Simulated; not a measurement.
# Yb4Pd8Ga4, a composed functional +U: a self-consistent calculation at fixed positions

Program: an electronic-structure code (development build), plane waves with its own PAW datasets. The cell is a known structure type with other elements put in, at an estimated volume. It was generated, and needn't be a real material.

## Input

Lengths are in Å, energies in eV and positions fractional. Keys for the starting density, mixing and convergence are left out.

```yaml
crystal:
  lattice:
    - [7.21925, 0.0, 0.0]
    - [0.0, 6.97383, 0.0]
    - [0.0, 0.0, 5.472247]
  atoms:
    - { symbol: Yb, position: [0.02662, 0.25, 0.6399] }
    - { symbol: Yb, position: [0.47338, 0.75, 0.1399] }
    - { symbol: Yb, position: [0.52662, 0.25, 0.8601] }
    - { symbol: Yb, position: [0.97338, 0.75, 0.3601] }
    - { symbol: Pd, position: [0.17897, 0.05161, 0.0937] }
    - { symbol: Pd, position: [0.32103, 0.94839, 0.5937] }
    - { symbol: Pd, position: [0.67897, 0.44839, 0.4063] }
    - { symbol: Pd, position: [0.82103, 0.55161, 0.9063] }
    - { symbol: Pd, position: [0.82103, 0.94839, 0.9063] }
    - { symbol: Pd, position: [0.67897, 0.05161, 0.4063] }
    - { symbol: Pd, position: [0.32103, 0.55161, 0.5937] }
    - { symbol: Pd, position: [0.17897, 0.44839, 0.0937] }
    - { symbol: Ga, position: [0.3779, 0.25, 0.3594] }
    - { symbol: Ga, position: [0.1221, 0.75, 0.8594] }
    - { symbol: Ga, position: [0.8779, 0.25, 0.1406] }
    - { symbol: Ga, position: [0.6221, 0.75, 0.6406] }
kpoints:
  mp_grid: { grid: [3, 3, 4], shift: [0.5, 0.0, 0.5] }
magnetization:
  spin_polarized: false
scf:
  occupations: { method: fermi_dirac, width: 0.0221 }
hamiltonian:
  pseudopotentials: { kind: paw }
  xc: { exchange: pbe, correlation: vwn5 }
  hubbard:
    projectors: all-electron-ortho-atomic
    sites: [{ species: Yb, l: f, u: 8.2, j: 0.55 }]
basis:
  ecutwfc: 420
```

## Result

- Free energy: -126991.2280 eV per cell, -7936.9517 eV per atom (its zero depends on the PAW datasets)
- Energy extrapolated to zero smearing: -126991.2263 eV per cell
- Valence electrons: 292
- k-points at the start of the run: 8
- Spin: not polarised

Electrons near each atom are the smooth valence density's integral over a sphere (radii in Å: Yb 1.40, Pd 1.40, Ga 1.40). The spheres may overlap, only waves up to 11 Å⁻¹ are summed, and the values aren't ionic charges.

| Atom | Electrons |
|---|---|
| Yb 1 | 22.26 |
| Yb 2 | 22.26 |
| Yb 3 | 22.26 |
| Yb 4 | 22.26 |
| Pd 5 | 17.53 |
| Pd 6 | 17.53 |
| Pd 7 | 17.53 |
| Pd 8 | 17.53 |
| Pd 9 | 17.53 |
| Pd 10 | 17.53 |
| Pd 11 | 17.53 |
| Pd 12 | 17.53 |
| Ga 13 | 12.50 |
| Ga 14 | 12.50 |
| Ga 15 | 12.50 |
| Ga 16 | 12.50 |

Eigenvalues of the Hubbard occupation matrices (for one spin):

- Yb 1 4f: 1.00 1.00 1.00 1.00 1.00 1.00 1.00
- Yb 2 4f: 1.00 1.00 1.00 1.00 1.00 1.00 1.00
- Yb 3 4f: 1.00 1.00 1.00 1.00 1.00 1.00 1.00
- Yb 4 4f: 1.00 1.00 1.00 1.00 1.00 1.00 1.00

Long-wave Fourier components of the smooth valence density, as its integral over the cell times exp(-iG·r), in electrons:

| h k l | d, Å | Re | Im |
|---|---|---|---|
| 1 0 1 | 4.361 | 12.0 | 0.00 |
| 1 0 -1 | 4.361 | 12.0 | 0.00 |
| 0 1 1 | 4.305 | 6.80 | 0.00 |
| 0 1 -1 | 4.305 | -6.80 | 0.00 |
| 1 1 1 | 3.697 | -0.11 | 0.00 |
| 1 1 -1 | 3.697 | -0.11 | 0.00 |
| 1 -1 1 | 3.697 | 0.11 | 0.00 |
| 1 -1 -1 | 3.697 | 0.11 | 0.00 |
| 2 0 0 | 3.610 | 3.55 | 0.00 |
| 0 2 0 | 3.487 | -28.2 | 0.00 |
| 2 1 0 | 3.206 | -9.26 | 0.00 |
| 2 -1 0 | 3.206 | 9.26 | 0.00 |
| 2 0 1 | 3.013 | 4.33 | 0.00 |
| 2 0 -1 | 3.013 | -4.33 | 0.00 |

This state isn't known to be the ground state.
